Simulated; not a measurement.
# Sr4N2Br2, HSE06: a self-consistent calculation at fixed positions

Program: an electronic-structure code (development build), plane waves with its own PAW datasets. The cell is strained, with displaced atoms. It was generated, and needn't be a real material.

## Input

Lengths are in Å, energies in eV and positions fractional. Keys for the starting density, mixing and convergence are left out.

```yaml
crystal:
  lattice:
    - [5.97497, 3.401373, -0.054446]
    - [-1.997419, 3.411354, 0.028444]
    - [-0.073839, -2.256064, 7.234513]
  atoms:
    - { symbol: Sr, position: [0.127275, 0.345875, 0.68289] }
    - { symbol: Sr, position: [0.609953, 0.861135, 0.697496] }
    - { symbol: Sr, position: [0.401078, 0.171278, 0.30145] }
    - { symbol: Sr, position: [0.906125, 0.657622, 0.286374] }
    - { symbol: "N", position: [0.240261, 0.759255, 0.510006] }
    - { symbol: "N", position: [0.750151, 0.276042, 0.518667] }
    - { symbol: Br, position: [0.996751, 0.034128, 0.997337] }
    - { symbol: Br, position: [0.498527, 0.527977, 0.0178] }
kpoints:
  mp_grid: { grid: [2, 3, 2], shift: [0, 0, 0] }
magnetization:
  spin_polarized: false
scf:
  occupations: { method: gaussian, width: 0.195 }
hamiltonian:
  pseudopotentials: { kind: paw }
  xc: hse06
basis:
  ecutwfc: 420
```

## Result

The hybrid ran on the mesh above. Its free energy and density were then corrected to a 3×5×3 mesh, by adding the change that a PBE run showed between the two meshes.

- Free energy: -20534.7637 eV per cell, -2566.8455 eV per atom (its zero depends on the PAW datasets)
- Valence electrons: 64
- k-points at the start of the run: 8
- Spin: not polarised

Electrons near each atom are the smooth valence density's integral over a sphere (radii in Å: Sr 1.40, N 1.02, Br 1.40). The spheres may overlap, only waves up to 11 Å⁻¹ are summed, and the values aren't ionic charges.

| Atom | Electrons |
|---|---|
| Sr 1 | 8.12 |
| Sr 2 | 8.08 |
| Sr 3 | 8.07 |
| Sr 4 | 8.06 |
| N 5 | 4.68 |
| N 6 | 4.61 |
| Br 7 | 6.19 |
| Br 8 | 6.20 |

Long-wave Fourier components of the smooth valence density, as the integral over the cell of the density times exp(-iG·r), in electrons:

| h k l | d, Å | Re | Im |
|---|---|---|---|
| 0 0 1 | 7.238 | -8.80 | -0.18 |
| 1 0 0 | 6.773 | -0.13 | -0.77 |
| 1 0 -1 | 5.432 | -0.03 | 1.40 |
| 1 0 1 | 4.570 | 0.01 | 0.83 |
| 0 1 0 | 3.827 | -0.47 | -0.70 |
| 0 1 -1 | 3.799 | 0.06 | -0.68 |
| 0 0 2 | 3.619 | -1.99 | -4.05 |
| 1 0 -2 | 3.447 | 0.40 | -0.31 |
| 1 -1 0 | 3.413 | 0.79 | 0.32 |
| 2 0 0 | 3.386 | 3.67 | -0.87 |
| 1 1 -1 | 3.365 | -0.51 | -1.10 |
| 2 0 -1 | 3.292 | -5.60 | 5.53 |
| 1 -1 1 | 3.264 | -5.61 | 0.75 |
| 1 1 0 | 3.256 | -5.20 | 0.63 |

This state isn't known to be the ground state.
